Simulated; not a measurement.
# Nd2Cl2Mo2O8, r2SCAN: a self-consistent calculation at fixed positions

Program: an electronic-structure code (development build), plane waves with its own PAW datasets. The cell is a known structure type with other elements put in, at an estimated volume. It was generated, and needn't be a real material.

## Input

Lengths are in Å, energies in eV and positions fractional. Keys for the starting density, mixing and convergence are left out.

```yaml
crystal:
  lattice:
    - [5.186479, 3.667975, 0.0]
    - [5.186479, -3.667975, 0.0]
    - [2.0433, 0.0, -6.629482]
  atoms:
    - { symbol: Nd, position: [0.22105, 0.22105, 0.88962] }
    - { symbol: Nd, position: [0.77895, 0.77895, 0.11038] }
    - { symbol: Cl, position: [0.00979, 0.00979, 0.23778] }
    - { symbol: Cl, position: [0.99021, 0.99021, 0.76222] }
    - { symbol: Mo, position: [0.36315, 0.36315, 0.2692] }
    - { symbol: Mo, position: [0.63685, 0.63685, 0.7308] }
    - { symbol: O, position: [0.2958, 0.2958, 0.5338] }
    - { symbol: O, position: [0.7042, 0.7042, 0.4662] }
    - { symbol: O, position: [0.4583, 0.4583, 0.797] }
    - { symbol: O, position: [0.5417, 0.5417, 0.203] }
    - { symbol: O, position: [0.50958, 0.88778, 0.8468] }
    - { symbol: O, position: [0.11222, 0.49042, 0.1532] }
    - { symbol: O, position: [0.49042, 0.11222, 0.1532] }
    - { symbol: O, position: [0.88778, 0.50958, 0.8468] }
kpoints:
  mp_grid: { grid: [3, 3, 3], shift: [0.0, 0.0, 0.5] }
magnetization:
  spin_polarized: false
scf:
  occupations: { method: fermi_dirac, width: 0.0837 }
  lower_state_search: standard
hamiltonian:
  pseudopotentials: { kind: paw }
  xc: r2scan
basis:
  ecutwfc: 500
```

## Result

- Free energy: -31352.1685 eV per cell, -2239.4406 eV per atom (its zero depends on the PAW datasets)
- Energy extrapolated to zero smearing: -31351.8461 eV per cell
- Valence electrons: 118
- k-points at the start of the run: 10
- Spin: not polarised

Electrons near each atom are the smooth valence density's integral over a sphere (radii in Å: Nd 1.40, Cl 1.28, Mo 1.40, O 0.95). The spheres may overlap, only waves up to 11 Å⁻¹ are summed, and the values aren't ionic charges.

| Atom | Electrons |
|---|---|
| Nd 1 | 11.46 |
| Nd 2 | 11.46 |
| Cl 3 | 6.26 |
| Cl 4 | 6.26 |
| Mo 5 | 14.12 |
| Mo 6 | 14.12 |
| O 7 | 5.76 |
| O 8 | 5.76 |
| O 9 | 5.76 |
| O 10 | 5.76 |
| O 11 | 5.77 |
| O 12 | 5.77 |
| O 13 | 5.77 |
| O 14 | 5.77 |

Long-wave Fourier components of the smooth valence density, as its integral over the cell times exp(-iG·r), in electrons:

| h k l | d, Å | Re | Im |
|---|---|---|---|
| 0 0 1 | 6.630 | 20.9 | 0.00 |
| 0 1 0 | 5.897 | -15.7 | 0.00 |
| 1 0 0 | 5.897 | -15.7 | 0.00 |
| 1 1 0 | 4.956 | -27.9 | 0.00 |
| 0 1 1 | 4.848 | -1.72 | 0.00 |
| 1 0 1 | 4.848 | -1.72 | 0.00 |
| 1 1 1 | 4.686 | 16.5 | 0.00 |
| 0 1 -1 | 4.066 | 8.49 | 0.00 |
| 1 0 -1 | 4.066 | 8.49 | 0.00 |
| 1 -1 0 | 3.668 | 48.3 | 0.00 |
| 1 1 -1 | 3.505 | -31.5 | 0.00 |
| 0 0 2 | 3.315 | -26.9 | 0.00 |
| 1 1 2 | 3.230 | -5.26 | 0.00 |
| 1 -1 1 | 3.209 | -4.61 | 0.00 |

This state isn't known to be the ground state.
